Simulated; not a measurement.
# Ir4Gd2, HSE06: a self-consistent calculation at fixed positions

Program: an electronic-structure code (development build), plane waves with its own PAW datasets. The cell is a known structure type with other elements put in, at an estimated volume. It was generated, and needn't be a real material.

## Input

Lengths are in Å, energies in eV and positions fractional. Keys for the starting density, mixing and convergence are left out.

```yaml
crystal:
  lattice:
    - [0.0, 3.809369, 3.809369]
    - [3.809369, 0.0, 3.809369]
    - [3.809369, 3.809369, 0.0]
  atoms:
    - { symbol: Ir, position: [0.625, 0.625, 0.625], spin: 1.0 }
    - { symbol: Ir, position: [0.125, 0.625, 0.625], spin: 1.0 }
    - { symbol: Ir, position: [0.625, 0.625, 0.125], spin: 1.0 }
    - { symbol: Ir, position: [0.625, 0.125, 0.625], spin: 1.0 }
    - { symbol: Gd, position: [0.0, 0.0, 0.0], spin: 7.0 }
    - { symbol: Gd, position: [0.25, 0.25, 0.25], spin: 7.0 }
kpoints:
  mp_grid: { grid: [3, 3, 3], shift: [0, 0, 0] }
magnetization:
  spin_polarized: true
scf:
  occupations: { method: gaussian, width: 0.2484 }
hamiltonian:
  pseudopotentials: { kind: paw }
  xc: hse06
basis:
  ecutwfc: 420
```

## Result

The hybrid ran on the mesh above. Its free energy and density were then corrected to a 4×4×4 mesh, by adding the change that a PBE run showed between the two meshes.

- Free energy: -66422.4216 eV per cell, -11070.4036 eV per atom (its zero depends on the PAW datasets)
- Valence electrons: 104
- k-points at the start of the run: 4
- Spin: collinear
- Total spin moment of the cell: about 13.7 μB

Electrons near each atom are the smooth valence density's integral over a sphere (radii in Å: Ir 1.40, Gd 1.40). The spheres may overlap, only waves up to 11 Å⁻¹ are summed, and the values aren't ionic charges. The spin moments are the program's own, from other spheres that don't overlap.

| Atom | Electrons | Spin moment, μB |
|---|---|---|
| Ir 1 | 16.12 | -0.23 |
| Ir 2 | 16.12 | -0.23 |
| Ir 3 | 16.12 | -0.23 |
| Ir 4 | 16.12 | -0.23 |
| Gd 5 | 15.73 | 7.12 |
| Gd 6 | 15.73 | 7.12 |

Long-wave Fourier components of the smooth valence density, as its integral over the cell times exp(-iG·r), in electrons:

| h k l | d, Å | Re | Im |
|---|---|---|---|
| 0 1 0 | 4.399 | -5.13 | 5.13 |
| 1 0 0 | 4.399 | -5.13 | 5.13 |
| 1 1 1 | 4.399 | -5.13 | -5.13 |
| 0 0 1 | 4.399 | -5.13 | 5.13 |
| 1 1 2 | 2.694 | 18.6 | 0.00 |
| 1 2 1 | 2.694 | 18.6 | 0.00 |
| 1 -1 0 | 2.694 | 18.6 | 0.00 |
| 2 1 1 | 2.694 | 18.6 | 0.00 |
| 0 1 -1 | 2.694 | 18.6 | 0.00 |
| 1 0 -1 | 2.694 | 18.6 | 0.00 |
| 0 2 1 | 2.297 | 18.0 | 18.0 |
| 1 2 0 | 2.297 | 18.0 | 18.0 |
| 1 2 2 | 2.297 | 18.0 | -18.0 |
| 2 0 1 | 2.297 | 18.0 | 18.0 |

This state isn't known to be the ground state.
